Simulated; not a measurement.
# Fe12Ge4, PBE: a self-consistent calculation at fixed positions

Program: an electronic-structure code (development build), plane waves with its own PAW datasets. The cell is a slab in vacuum. It was generated, and needn't be a real material.

## Input

Lengths are in Å, energies in eV and positions fractional. Keys for the starting density, mixing and convergence are left out.

```yaml
crystal:
  lattice:
    - [6.797816, 0.0, 0.0]
    - [-2.037925, 4.785025, 0.0]
    - [0.0, 0.0, 16.476407]
  atoms:
    - { symbol: Fe, position: [0.680924, 0.584074, 0.062524] }
    - { symbol: Fe, position: [0.199471, 0.358275, 0.249067] }
    - { symbol: Fe, position: [0.088858, 0.801177, 0.027569] }
    - { symbol: Fe, position: [0.620861, 0.566055, 0.221643] }
    - { symbol: Fe, position: [0.924427, 0.949957, 0.156119] }
    - { symbol: Fe, position: [0.464333, 0.729752, 0.345876] }
    - { symbol: Fe, position: [0.094134, 0.295698, 0.029326] }
    - { symbol: Fe, position: [0.618443, 0.047343, 0.222668] }
    - { symbol: Fe, position: [0.680098, 0.082324, 0.064766] }
    - { symbol: Fe, position: [0.212961, 0.845716, 0.254697] }
    - { symbol: Fe, position: [0.356326, 0.682574, 0.129908] }
    - { symbol: Fe, position: [0.886358, 0.441202, 0.32061] }
    - { symbol: Ge, position: [0.945064, 0.47692, 0.159462] }
    - { symbol: Ge, position: [0.478586, 0.234057, 0.347175] }
    - { symbol: Ge, position: [0.346657, 0.159187, 0.12415] }
    - { symbol: Ge, position: [0.88098, 0.946193, 0.317871] }
kpoints:
  mp_grid: { grid: [3, 4, 1], shift: [0.5, 0.0, 0.0] }
magnetization:
  spin_polarized: false
scf:
  occupations: { method: fermi_dirac }
  lower_state_search: "off"
hamiltonian:
  pseudopotentials: { kind: paw }
  xc: pbe
basis:
  ecutwfc: 420
```

## Result

- Free energy: -70931.7631 eV per cell, -4433.2352 eV per atom (its zero depends on the PAW datasets)
- Energy extrapolated to zero smearing: -70930.9957 eV per cell
- Valence electrons: 248
- k-points at the start of the run: 7
- Spin: not polarised

Electrons near each atom are the smooth valence density's integral over a sphere (radii in Å: Fe 1.40, Ge 1.40). The spheres may overlap, only waves up to 11 Å⁻¹ are summed, and the values aren't ionic charges.

| Atom | Electrons |
|---|---|
| Fe 1 | 15.46 |
| Fe 2 | 15.74 |
| Fe 3 | 15.38 |
| Fe 4 | 15.82 |
| Fe 5 | 15.85 |
| Fe 6 | 15.46 |
| Fe 7 | 15.34 |
| Fe 8 | 15.85 |
| Fe 9 | 15.49 |
| Fe 10 | 15.78 |
| Fe 11 | 15.76 |
| Fe 12 | 15.50 |
| Ge 13 | 13.21 |
| Ge 14 | 12.93 |
| Ge 15 | 13.13 |
| Ge 16 | 12.98 |

Long-wave Fourier components of the smooth valence density, as its integral over the cell times exp(-iG·r), in electrons:

| h k l | d, Å | Re | Im |
|---|---|---|---|
| 0 0 1 | 16.476 | 72.8 | -178 |
| 0 0 2 | 8.238 | -49.7 | -48.3 |
| 1 0 0 | 6.254 | 0.90 | 4.85 |
| 1 0 1 | 5.847 | 22.5 | 6.55 |
| 1 0 -1 | 5.847 | 12.9 | -9.31 |
| 0 0 3 | 5.492 | 27.2 | -9.89 |
| 1 0 2 | 4.981 | 12.9 | -8.54 |
| 1 0 -2 | 4.981 | 12.9 | 7.27 |
| 1 -1 0 | 4.819 | -3.15 | 5.77 |
| 0 1 0 | 4.785 | 0.13 | 8.34 |
| 1 -1 1 | 4.626 | 9.06 | 3.76 |
| 1 -1 -1 | 4.626 | -2.49 | -3.62 |
| 0 1 1 | 4.595 | 10.1 | 3.16 |
| 0 1 -1 | 4.595 | -3.91 | 1.94 |

This state isn't known to be the ground state.
